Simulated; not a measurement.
# Cu2Na2Te2Sr2Ag2As2, PBE: a self-consistent calculation at fixed positions

Program: an electronic-structure code (development build), plane waves with its own PAW datasets. The cell is a stack of two films. It was generated, and needn't be a real material.

## Input

Lengths are in Å, energies in eV and positions fractional. Keys for the starting density, mixing and convergence are left out.

```yaml
crystal:
  lattice:
    - [4.411599, -0.087413, 0.069891]
    - [0.15111, -7.903516, 0.176793]
    - [0.141236, -0.206666, 8.671121]
  atoms:
    - { symbol: Cu, position: [0.395791, 0.351335, 0.323387] }
    - { symbol: Cu, position: [0.906129, 0.306991, 0.120509] }
    - { symbol: Na, position: [0.865305, 0.008456, 0.339133] }
    - { symbol: Na, position: [0.421354, 0.660598, 0.120006] }
    - { symbol: Te, position: [0.92867, 0.598201, 0.291056] }
    - { symbol: Te, position: [0.354546, 0.157159, 0.134827] }
    - { symbol: Sr, position: [0.127216, 0.246731, 0.569792] }
    - { symbol: Sr, position: [0.11908, 0.75991, 0.583633] }
    - { symbol: Ag, position: [0.093552, 0.025103, 0.872442] }
    - { symbol: Ag, position: [0.533483, 0.536887, 0.68847] }
    - { symbol: As, position: [0.126271, 0.508709, 0.900866] }
    - { symbol: As, position: [0.657954, 0.035433, 0.710884] }
kpoints:
  mp_grid: { grid: [4, 3, 2], shift: [0.0, 0.5, 0.0] }
magnetization:
  spin_polarized: false
scf:
  occupations: { method: fermi_dirac }
  lower_state_search: "off"
hamiltonian:
  pseudopotentials: { kind: paw }
  xc: pbe
basis:
  ecutwfc: 420
```

## Result

- Free energy: -62164.9538 eV per cell, -5180.4128 eV per atom (its zero depends on the PAW datasets)
- Energy extrapolated to zero smearing: -62164.8962 eV per cell
- Valence electrons: 176
- k-points at the start of the run: 14
- Spin: not polarised

Electrons near each atom are the smooth valence density's integral over a sphere (radii in Å: Cu 1.40, Na 1.40, Te 1.40, Sr 1.40, Ag 1.40, As 1.40). The spheres may overlap, only waves up to 11 Å⁻¹ are summed, and the values aren't ionic charges.

| Atom | Electrons |
|---|---|
| Cu 1 | 18.60 |
| Cu 2 | 18.64 |
| Na 3 | 8.33 |
| Na 4 | 8.46 |
| Te 5 | 14.23 |
| Te 6 | 14.37 |
| Sr 7 | 8.17 |
| Sr 8 | 8.15 |
| Ag 9 | 18.09 |
| Ag 10 | 18.07 |
| As 11 | 13.93 |
| As 12 | 14.12 |

Long-wave Fourier components of the smooth valence density, as its integral over the cell times exp(-iG·r), in electrons:

| h k l | d, Å | Re | Im |
|---|---|---|---|
| 0 0 1 | 8.661 | 11.1 | -7.48 |
| 0 1 0 | 7.893 | -16.5 | -29.8 |
| 0 1 1 | 5.970 | -16.6 | 5.17 |
| 0 1 -1 | 5.707 | 24.0 | -28.3 |
| 1 0 0 | 4.407 | 11.5 | -16.1 |
| 0 0 2 | 4.331 | -35.1 | -10.3 |
| 1 0 1 | 3.978 | 15.4 | -14.7 |
| 0 2 0 | 3.946 | 23.9 | -20.1 |
| 1 1 0 | 3.912 | 4.60 | 8.31 |
| 1 0 -1 | 3.880 | 15.7 | -6.22 |
| 0 1 2 | 3.871 | -2.00 | 7.40 |
| 1 -1 0 | 3.788 | 17.0 | 6.91 |
| 0 1 -2 | 3.726 | 12.6 | -2.94 |
| 0 2 1 | 3.654 | 17.0 | 32.6 |

This state isn't known to be the ground state.
